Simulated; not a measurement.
# Ge2Mg2As8Li4, PBE: a self-consistent calculation at fixed positions

Program: an electronic-structure code (development build), plane waves with its own PAW datasets. The cell is a known structure type with other elements put in, then strained and with its atoms displaced. It was generated, and needn't be a real material.

## Input

Lengths are in Å, energies in eV and positions fractional. Keys for the starting density, mixing and convergence are left out.

```yaml
crystal:
  lattice:
    - [6.323088, -0.019012, 0.020974]
    - [-0.019967, 6.607589, -0.022382]
    - [-0.070924, -0.026564, 8.05222]
  atoms:
    - { symbol: Ge, position: [0.788094, 0.351577, 0.016198] }
    - { symbol: Ge, position: [0.319558, 0.678782, 0.54337] }
    - { symbol: Mg, position: [0.286593, 0.153102, 0.788677] }
    - { symbol: Mg, position: [0.792923, 0.832063, 0.299787] }
    - { symbol: As, position: [0.14034, 0.290282, 0.026748] }
    - { symbol: As, position: [0.651334, 0.661919, 0.465336] }
    - { symbol: As, position: [0.706073, 0.178591, 0.786223] }
    - { symbol: As, position: [0.217753, 0.830571, 0.262733] }
    - { symbol: As, position: [0.714566, 0.673895, 0.028024] }
    - { symbol: As, position: [0.159151, 0.330642, 0.519785] }
    - { symbol: As, position: [0.690541, 0.168856, 0.257776] }
    - { symbol: As, position: [0.16212, 0.828154, 0.762306] }
    - { symbol: Li, position: [0.305118, 0.149606, 0.296687] }
    - { symbol: Li, position: [0.832131, 0.793778, 0.814868] }
    - { symbol: Li, position: [0.336346, 0.688097, 0.993421] }
    - { symbol: Li, position: [0.830069, 0.336277, 0.490245] }
kpoints:
  mp_grid: { grid: [3, 3, 3], shift: [0.5, 0.0, 0.0] }
magnetization:
  spin_polarized: false
scf:
  occupations: { method: fermi_dirac }
  lower_state_search: "off"
hamiltonian:
  pseudopotentials: { kind: paw }
  xc: pbe
basis:
  ecutwfc: 420
```

## Result

- Free energy: -52098.5765 eV per cell, -3256.1610 eV per atom (its zero depends on the PAW datasets)
- Energy extrapolated to zero smearing: -52098.3644 eV per cell
- Valence electrons: 180
- k-points at the start of the run: 14
- Spin: not polarised

Electrons near each atom are the smooth valence density's integral over a sphere (radii in Å: Ge 1.40, Mg 1.40, As 1.40, Li 1.40). The spheres may overlap, only waves up to 11 Å⁻¹ are summed, and the values aren't ionic charges.

| Atom | Electrons |
|---|---|
| Ge 1 | 13.59 |
| Ge 2 | 13.28 |
| Mg 3 | 9.38 |
| Mg 4 | 9.87 |
| As 5 | 14.10 |
| As 6 | 14.42 |
| As 7 | 14.05 |
| As 8 | 13.94 |
| As 9 | 14.33 |
| As 10 | 14.03 |
| As 11 | 14.09 |
| As 12 | 14.31 |
| Li 13 | 3.22 |
| Li 14 | 3.47 |
| Li 15 | 2.93 |
| Li 16 | 3.35 |

Long-wave Fourier components of the smooth valence density, as its integral over the cell times exp(-iG·r), in electrons:

| h k l | d, Å | Re | Im |
|---|---|---|---|
| 0 0 1 | 8.052 | 2.55 | -4.26 |
| 0 1 0 | 6.607 | -1.38 | 0.65 |
| 1 0 0 | 6.323 | 4.62 | 3.84 |
| 0 1 -1 | 5.125 | -6.73 | -21.4 |
| 0 1 1 | 5.091 | 12.1 | -20.1 |
| 1 0 -1 | 4.986 | -8.34 | 17.0 |
| 1 0 1 | 4.960 | 28.7 | 23.2 |
| 1 -1 0 | 4.582 | -7.16 | 3.23 |
| 1 1 0 | 4.554 | 8.40 | -18.0 |
| 0 0 2 | 4.026 | 6.48 | 7.81 |
| 1 -1 1 | 3.984 | 1.81 | -20.6 |
| 1 -1 -1 | 3.981 | -9.57 | -12.9 |
| 1 1 -1 | 3.979 | -2.32 | -13.7 |
| 1 1 1 | 3.950 | -6.21 | -2.33 |

This state isn't known to be the ground state.
